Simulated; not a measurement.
# K2F6RhNa, PBE0: a self-consistent calculation at fixed positions

Program: an electronic-structure code (development build), plane waves with its own PAW datasets. The cell is strained, with displaced atoms. It was generated, and needn't be a real material.

## Input

Lengths are in Å, energies in eV and positions fractional. Keys for the starting density, mixing and convergence are left out.

```yaml
crystal:
  lattice:
    - [-0.041076, 4.033064, 4.19246]
    - [4.222055, -0.079748, 4.231132]
    - [4.203009, 4.05269, -0.060702]
  atoms:
    - { symbol: K, position: [0.277624, 0.257431, 0.259443] }
    - { symbol: K, position: [0.804411, 0.689516, 0.755404] }
    - { symbol: F, position: [0.719543, 0.263291, 0.218393] }
    - { symbol: F, position: [0.236017, 0.751061, 0.217225] }
    - { symbol: F, position: [0.269298, 0.74771, 0.713936] }
    - { symbol: F, position: [0.785541, 0.293385, 0.747476] }
    - { symbol: F, position: [0.207975, 0.272843, 0.787464] }
    - { symbol: F, position: [0.755138, 0.746045, 0.231901] }
    - { symbol: Rh, position: [0.975584, 0.983931, 0.976188] }
    - { symbol: Na, position: [0.485954, 0.562177, 0.466977] }
kpoints:
  mp_grid: { grid: [2, 2, 2], shift: [0, 0, 0] }
magnetization:
  spin_polarized: false
scf:
  occupations: { method: fermi_dirac }
hamiltonian:
  pseudopotentials: { kind: paw }
  xc: pbe0
basis:
  ecutwfc: 420
```

## Result

The hybrid ran on the mesh above. Its free energy and density were then corrected to a 4×4×4 mesh, by adding the change that a PBE run showed between the two meshes.

- Free energy: -15823.6598 eV per cell, -1582.3660 eV per atom (its zero depends on the PAW datasets)
- Valence electrons: 86
- k-points at the start of the run: 8
- Spin: not polarised

Electrons near each atom are the smooth valence density's integral over a sphere (radii in Å: K 1.40, F 0.96, Rh 1.40, Na 1.40). The spheres may overlap, only waves up to 11 Å⁻¹ are summed, and the values aren't ionic charges.

| Atom | Electrons |
|---|---|
| K 1 | 7.83 |
| K 2 | 7.87 |
| F 3 | 6.70 |
| F 4 | 6.74 |
| F 5 | 6.74 |
| F 6 | 6.82 |
| F 7 | 6.70 |
| F 8 | 6.77 |
| Rh 9 | 16.33 |
| Na 10 | 9.15 |

Long-wave Fourier components of the smooth valence density, as its integral over the cell times exp(-iG·r), in electrons:

| h k l | d, Å | Re | Im |
|---|---|---|---|
| 0 1 0 | 4.885 | 0.14 | 4.15 |
| 0 0 1 | 4.854 | 9.11 | 0.42 |
| 1 0 0 | 4.824 | 8.78 | 1.04 |
| 1 1 1 | 4.761 | 11.3 | 5.44 |
| 1 1 0 | 4.241 | 18.7 | -0.98 |
| 0 1 1 | 4.233 | 19.4 | -3.71 |
| 1 0 1 | 4.082 | 19.6 | 12.9 |
| 1 0 -1 | 3.004 | 16.8 | -4.74 |
| 1 2 1 | 2.988 | 12.1 | -1.25 |
| 0 1 -1 | 2.977 | 14.6 | -2.15 |
| 1 -1 0 | 2.960 | 13.8 | 0.00 |
| 1 1 2 | 2.917 | 15.7 | -1.00 |
| 2 1 1 | 2.906 | 14.4 | 4.47 |
| 1 1 -1 | 2.566 | -2.69 | 4.63 |

This state isn't known to be the ground state.
